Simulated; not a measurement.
# Sr2O6Co2, r2SCAN: a self-consistent calculation at fixed positions

Program: an electronic-structure code (development build), plane waves with its own PAW datasets. The cell is a known structure type with other elements put in, then strained and with its atoms displaced. It was generated, and needn't be a real material.

## Input

Lengths are in Å, energies in eV and positions fractional. Keys for the starting density, mixing and convergence are left out.

```yaml
crystal:
  lattice:
    - [5.46876, 0.000554, -0.006248]
    - [-2.7339, 4.742358, 0.005537]
    - [-0.005274, 0.002352, 4.639248]
  atoms:
    - { symbol: Sr, position: [0.33654, 0.684079, 0.74261] }
    - { symbol: Sr, position: [0.688355, 0.328517, 0.255556] }
    - { symbol: O, position: [0.145435, 0.313046, 0.246895] }
    - { symbol: O, position: [0.823913, 0.160684, 0.765984] }
    - { symbol: O, position: [0.695776, 0.86206, 0.271361] }
    - { symbol: O, position: [0.820375, 0.642992, 0.773087] }
    - { symbol: O, position: [0.167564, 0.863382, 0.215718] }
    - { symbol: O, position: [0.341451, 0.145535, 0.722471] }
    - { symbol: Co, position: [0.986298, 0.995123, 0.006586] }
    - { symbol: Co, position: [0.006094, 0.997346, 0.485195] }
kpoints:
  mp_grid: { grid: [4, 4, 4], shift: [0.5, 0.0, 0.5] }
magnetization:
  spin_polarized: false
scf:
  occupations: { method: gaussian, width: 0.0316 }
  lower_state_search: "off"
hamiltonian:
  pseudopotentials: { kind: paw }
  xc: r2scan
basis:
  ecutwfc: 500
```

## Result

- Free energy: -20787.4858 eV per cell, -2078.7486 eV per atom (its zero depends on the PAW datasets)
- Energy extrapolated to zero smearing: -20787.4828 eV per cell
- Valence electrons: 90
- k-points at the start of the run: 32
- Spin: not polarised

Electrons near each atom are the smooth valence density's integral over a sphere (radii in Å: Sr 1.40, O 0.95, Co 1.39). The spheres may overlap, only waves up to 11 Å⁻¹ are summed, and the values aren't ionic charges.

| Atom | Electrons |
|---|---|
| Sr 1 | 7.98 |
| Sr 2 | 8.02 |
| O 3 | 5.68 |
| O 4 | 5.62 |
| O 5 | 5.73 |
| O 6 | 5.58 |
| O 7 | 5.71 |
| O 8 | 5.60 |
| Co 9 | 18.25 |
| Co 10 | 18.08 |

Long-wave Fourier components of the smooth valence density, as the integral over the cell of the density times exp(-iG·r), in electrons:

| h k l | d, Å | Re | Im |
|---|---|---|---|
| 0 1 0 | 4.743 | 31.0 | -0.54 |
| 1 0 0 | 4.738 | 29.0 | 2.54 |
| 1 -1 0 | 4.737 | 25.8 | -0.79 |
| 0 0 1 | 4.639 | 0.42 | -1.87 |
| 1 -1 -1 | 3.319 | -0.73 | 3.90 |
| 0 1 1 | 3.318 | -2.77 | -2.06 |
| 1 0 -1 | 3.317 | 0.64 | 6.35 |
| 0 1 -1 | 3.315 | 2.25 | 4.28 |
| 1 0 1 | 3.312 | 3.24 | -2.67 |
| 1 -1 1 | 3.311 | -0.36 | -2.90 |
| 1 1 0 | 2.737 | 23.7 | -1.15 |
| 1 -2 0 | 2.737 | 23.3 | -1.16 |
| 2 -1 0 | 2.734 | 23.2 | 0.94 |
| 0 2 0 | 2.371 | 10.5 | 0.79 |

This state isn't known to be the ground state. Spin polarisation was switched off, and a magnetic state may lie much lower.
